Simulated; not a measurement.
# CdCrF6, r2SCAN: a self-consistent calculation at fixed positions

Program: an electronic-structure code (development build), plane waves with its own PAW datasets. The cell is strained, with displaced atoms. It was generated, and needn't be a real material.

## Input

Lengths are in Å, energies in eV and positions fractional. Keys for the starting density, mixing and convergence are left out.

```yaml
crystal:
  lattice:
    - [2.587156, 4.487925, 0.00514]
    - [-2.675606, 4.538991, -0.002232]
    - [0.036212, -3.00744, 4.729879]
  atoms:
    - { symbol: Cd, position: [0.490058, 0.496556, 0.499214] }
    - { symbol: Cr, position: [0.994557, 0.010601, 0.002812] }
    - { symbol: F, position: [0.201337, 0.631851, 0.783045] }
    - { symbol: F, position: [0.954893, 0.210319, 0.782031] }
    - { symbol: F, position: [0.62889, 0.923908, 0.774132] }
    - { symbol: F, position: [0.777773, 0.363257, 0.214508] }
    - { symbol: F, position: [0.059111, 0.797195, 0.219734] }
    - { symbol: F, position: [0.385343, 0.076382, 0.232161] }
kpoints:
  mp_grid: { grid: [4, 4, 4], shift: [0.0, 0.5, 0.5] }
magnetization:
  spin_polarized: true
scf:
  occupations: { method: fermi_dirac }
hamiltonian:
  pseudopotentials: { kind: paw }
  xc: r2scan
basis:
  ecutwfc: 500
```

## Result

- Free energy: -16512.9792 eV per cell, -2064.1224 eV per atom (its zero depends on the PAW datasets)
- Energy extrapolated to zero smearing: -16512.9701 eV per cell
- Valence electrons: 76
- k-points at the start of the run: 32
- Spin: collinear
- Total spin moment of the cell: about 2.0 μB

Electrons near each atom are the smooth valence density's integral over a sphere (radii in Å: Cd 1.40, Cr 1.40, F 0.96). The spheres may overlap, only waves up to 11 Å⁻¹ are summed, and the values aren't ionic charges. The spin moments are the program's own, from other spheres that don't overlap.

| Atom | Electrons | Spin moment, μB |
|---|---|---|
| Cd 1 | 18.40 | 0.00 |
| Cr 2 | 14.72 | 1.63 |
| F 3 | 6.72 | -0.01 |
| F 4 | 6.70 | -0.02 |
| F 5 | 6.73 | 0.04 |
| F 6 | 6.73 | 0.00 |
| F 7 | 6.72 | -0.01 |
| F 8 | 6.72 | 0.03 |

Long-wave Fourier components of the smooth valence density, as its integral over the cell times exp(-iG·r), in electrons:

| h k l | d, Å | Re | Im |
|---|---|---|---|
| 0 0 1 | 4.731 | 1.68 | -0.29 |
| 0 1 0 | 4.360 | 1.11 | -1.28 |
| 1 1 -1 | 4.300 | -0.32 | -0.08 |
| 1 0 0 | 4.300 | 0.64 | -0.56 |
| 0 1 -1 | 3.855 | 28.8 | 0.15 |
| 1 1 0 | 3.809 | 27.3 | 1.60 |
| 1 0 -1 | 3.800 | 27.7 | 0.35 |
| 0 1 1 | 2.803 | 19.2 | -0.85 |
| 1 0 1 | 2.792 | 22.3 | 2.38 |
| 1 1 -2 | 2.788 | 21.3 | 1.29 |
| 1 2 -1 | 2.634 | 5.10 | 1.13 |
| 1 -1 0 | 2.631 | 7.82 | 1.04 |
| 2 1 -1 | 2.590 | 6.49 | 2.69 |
| 0 1 -2 | 2.416 | -7.83 | -0.59 |

This state isn't known to be the ground state.
